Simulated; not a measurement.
# Y8O7FCl8, PBEsol: a self-consistent calculation at fixed positions

Program: an electronic-structure code (development build), plane waves with its own PAW datasets. The cell is a crystal's, with a point defect. It was generated, and needn't be a real material.

## Input

Lengths are in Å, energies in eV and positions fractional. Keys for the starting density, mixing and convergence are left out.

```yaml
crystal:
  lattice:
    - [3.834257, 0.127862, -6.677528]
    - [0.032313, 7.941697, -0.132177]
    - [3.907364, -0.095549, 6.720781]
  atoms:
    - { symbol: "Y", position: [0.420274, 0.292745, 0.619682] }
    - { symbol: "Y", position: [0.427283, 0.734409, 0.598734] }
    - { symbol: "Y", position: [0.87217, 0.242789, 0.055177] }
    - { symbol: "Y", position: [0.88827, 0.732787, 0.065948] }
    - { symbol: "Y", position: [0.320476, 0.041174, 0.143251] }
    - { symbol: "Y", position: [0.363068, 0.479194, 0.166038] }
    - { symbol: "Y", position: [0.82286, 0.987332, 0.651624] }
    - { symbol: "Y", position: [0.840565, 0.51078, 0.656178] }
    - { symbol: O, position: [0.949402, 0.010492, 0.988012] }
    - { symbol: O, position: [0.995323, 0.500043, 0.004535] }
    - { symbol: O, position: [0.506831, 0.975282, 0.497235] }
    - { symbol: F, position: [0.472394, 0.504237, 0.489095] }
    - { symbol: O, position: [0.281112, 0.235105, 0.274535] }
    - { symbol: O, position: [0.276076, 0.748189, 0.271786] }
    - { symbol: O, position: [0.77153, 0.270045, 0.748329] }
    - { symbol: O, position: [0.747883, 0.772825, 0.776703] }
    - { symbol: Cl, position: [0.159151, 0.293041, 0.814587] }
    - { symbol: Cl, position: [0.194135, 0.752045, 0.841557] }
    - { symbol: Cl, position: [0.678503, 0.227393, 0.301377] }
    - { symbol: Cl, position: [0.669649, 0.751697, 0.285111] }
    - { symbol: Cl, position: [0.041444, 0.982896, 0.412336] }
    - { symbol: Cl, position: [0.090084, 0.49191, 0.44916] }
    - { symbol: Cl, position: [0.545245, 0.992185, 0.919696] }
    - { symbol: Cl, position: [0.528717, 0.479953, 0.877159] }
kpoints:
  mp_grid: { grid: [3, 3, 3], shift: [0.0, 0.5, 0.5] }
magnetization:
  spin_polarized: false
scf:
  occupations: { method: gaussian, width: 0.012 }
  lower_state_search: "off"
hamiltonian:
  pseudopotentials: { kind: paw }
  xc: pbesol
basis:
  ecutwfc: 420
```

## Result

- Free energy: -43618.6791 eV per cell, -1817.4450 eV per atom (its zero depends on the PAW datasets)
- Energy extrapolated to zero smearing: -43618.6781 eV per cell
- Valence electrons: 193
- k-points at the start of the run: 14
- Spin: not polarised

Electrons near each atom are the smooth valence density's integral over a sphere (radii in Å: Y 1.40, O 0.95, F 0.96, Cl 1.28). The spheres may overlap, only waves up to 11 Å⁻¹ are summed, and the values aren't ionic charges.

| Atom | Electrons |
|---|---|
| Y 1 | 9.11 |
| Y 2 | 9.12 |
| Y 3 | 9.08 |
| Y 4 | 9.14 |
| Y 5 | 9.10 |
| Y 6 | 8.84 |
| Y 7 | 9.01 |
| Y 8 | 8.87 |
| O 9 | 5.71 |
| O 10 | 5.68 |
| O 11 | 5.65 |
| F 12 | 6.83 |
| O 13 | 5.74 |
| O 14 | 5.60 |
| O 15 | 5.71 |
| O 16 | 5.80 |
| Cl 17 | 6.28 |
| Cl 18 | 6.22 |
| Cl 19 | 6.25 |
| Cl 20 | 6.21 |
| Cl 21 | 6.20 |
| Cl 22 | 6.26 |
| Cl 23 | 6.24 |
| Cl 24 | 6.43 |

Long-wave Fourier components of the smooth valence density, as the integral over the cell of the density times exp(-iG·r), in electrons:

| h k l | d, Å | Re | Im |
|---|---|---|---|
| 0 1 0 | 7.938 | -5.11 | -1.03 |
| 0 0 1 | 6.735 | 2.24 | 5.43 |
| 1 0 -1 | 6.696 | 44.6 | 2.25 |
| 1 0 0 | 6.670 | -7.12 | 3.71 |
| 1 1 -1 | 5.205 | -4.22 | -1.37 |
| 1 1 0 | 5.168 | 0.91 | 7.02 |
| 0 1 -1 | 5.160 | 4.91 | 1.95 |
| 0 1 1 | 5.112 | 2.87 | -7.89 |
| 1 -1 0 | 5.047 | 5.16 | 7.43 |
| 1 -1 -1 | 5.036 | 1.82 | -3.22 |
| 0 2 0 | 3.969 | 1.52 | 5.46 |
| 1 0 -2 | 3.886 | 4.18 | -1.80 |
| 1 0 1 | 3.870 | 0.88 | 6.47 |
| 2 0 -1 | 3.848 | -4.94 | 1.78 |

This state isn't known to be the ground state.
